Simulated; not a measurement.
# Se2SrVBi2Cl2B2, r2SCAN: a self-consistent calculation at fixed positions

Program: an electronic-structure code (development build), plane waves with its own PAW datasets. The cell is a stack of two films. It was generated, and needn't be a real material.

## Input

Lengths are in Å, energies in eV and positions fractional. Keys for the starting density, mixing and convergence are left out.

```yaml
crystal:
  lattice:
    - [7.082463, 0.004093, 0.086265]
    - [-0.002208, -3.953265, -0.035057]
    - [0.096258, 0.072515, 8.134364]
  atoms:
    - { symbol: Se, position: [0.946331, 0.35213, 0.338128] }
    - { symbol: Se, position: [0.477261, 0.365043, 0.06267] }
    - { symbol: Sr, position: [0.197924, 0.868743, 0.210008] }
    - { symbol: V, position: [0.710511, 0.867839, 0.211355] }
    - { symbol: Bi, position: [0.601293, 0.701724, 0.850031] }
    - { symbol: Bi, position: [0.946834, 0.182364, 0.605153] }
    - { symbol: Cl, position: [0.417131, 0.193817, 0.608107] }
    - { symbol: Cl, position: [0.12443, 0.683012, 0.850826] }
    - { symbol: B, position: [0.777446, 0.694036, 0.604759] }
    - { symbol: B, position: [0.775221, 0.196299, 0.861223] }
kpoints:
  mp_grid: { grid: [3, 5, 3], shift: [0.5, 0.0, 0.0] }
magnetization:
  spin_polarized: true
scf:
  occupations: { method: fermi_dirac }
hamiltonian:
  pseudopotentials: { kind: paw }
  xc: r2scan
basis:
  ecutwfc: 500
```

## Result

- Free energy: -44726.0521 eV per cell, -4472.6052 eV per atom (its zero depends on the PAW datasets)
- Energy extrapolated to zero smearing: -44726.0051 eV per cell
- Valence electrons: 105
- k-points at the start of the run: 23
- Spin: collinear
- Total spin moment of the cell: about 3.7 μB

Electrons near each atom are the smooth valence density's integral over a sphere (radii in Å: Se 1.40, Sr 1.40, V 1.40, Bi 1.40, Cl 1.28, B 1.15). The spheres may overlap, only waves up to 11 Å⁻¹ are summed, and the values aren't ionic charges. The spin moments are the program's own, from other spheres that don't overlap.

| Atom | Electrons | Spin moment, μB |
|---|---|---|
| Se 1 | 15.47 | -0.02 |
| Se 2 | 15.32 | -0.02 |
| Sr 3 | 8.07 | 0.01 |
| V 4 | 11.67 | 2.80 |
| Bi 5 | 13.16 | 0.00 |
| Bi 6 | 13.20 | 0.00 |
| Cl 7 | 6.17 | 0.01 |
| Cl 8 | 6.21 | 0.01 |
| B 9 | 2.58 | 0.12 |
| B 10 | 2.51 | 0.02 |

Long-wave Fourier components of the smooth valence density, as its integral over the cell times exp(-iG·r), in electrons:

| h k l | d, Å | Re | Im |
|---|---|---|---|
| 0 0 1 | 8.132 | 6.73 | -6.42 |
| 1 0 0 | 7.081 | 0.79 | 15.9 |
| 1 0 1 | 5.405 | -27.4 | -8.67 |
| 1 0 -1 | 5.278 | -28.5 | 2.86 |
| 0 0 2 | 4.066 | -11.7 | -5.66 |
| 0 1 0 | 3.953 | -4.45 | -7.71 |
| 0 1 -1 | 3.580 | -3.65 | 15.4 |
| 1 0 2 | 3.563 | -15.0 | 3.33 |
| 2 0 0 | 3.541 | 17.4 | 0.59 |
| 0 1 1 | 3.530 | -10.7 | 13.8 |
| 1 0 -2 | 3.490 | -5.73 | -16.7 |
| 1 -1 0 | 3.453 | 6.55 | 10.4 |
| 1 1 0 | 3.450 | 1.29 | -7.59 |
| 2 0 1 | 3.275 | 1.33 | -11.9 |

This state isn't known to be the ground state.
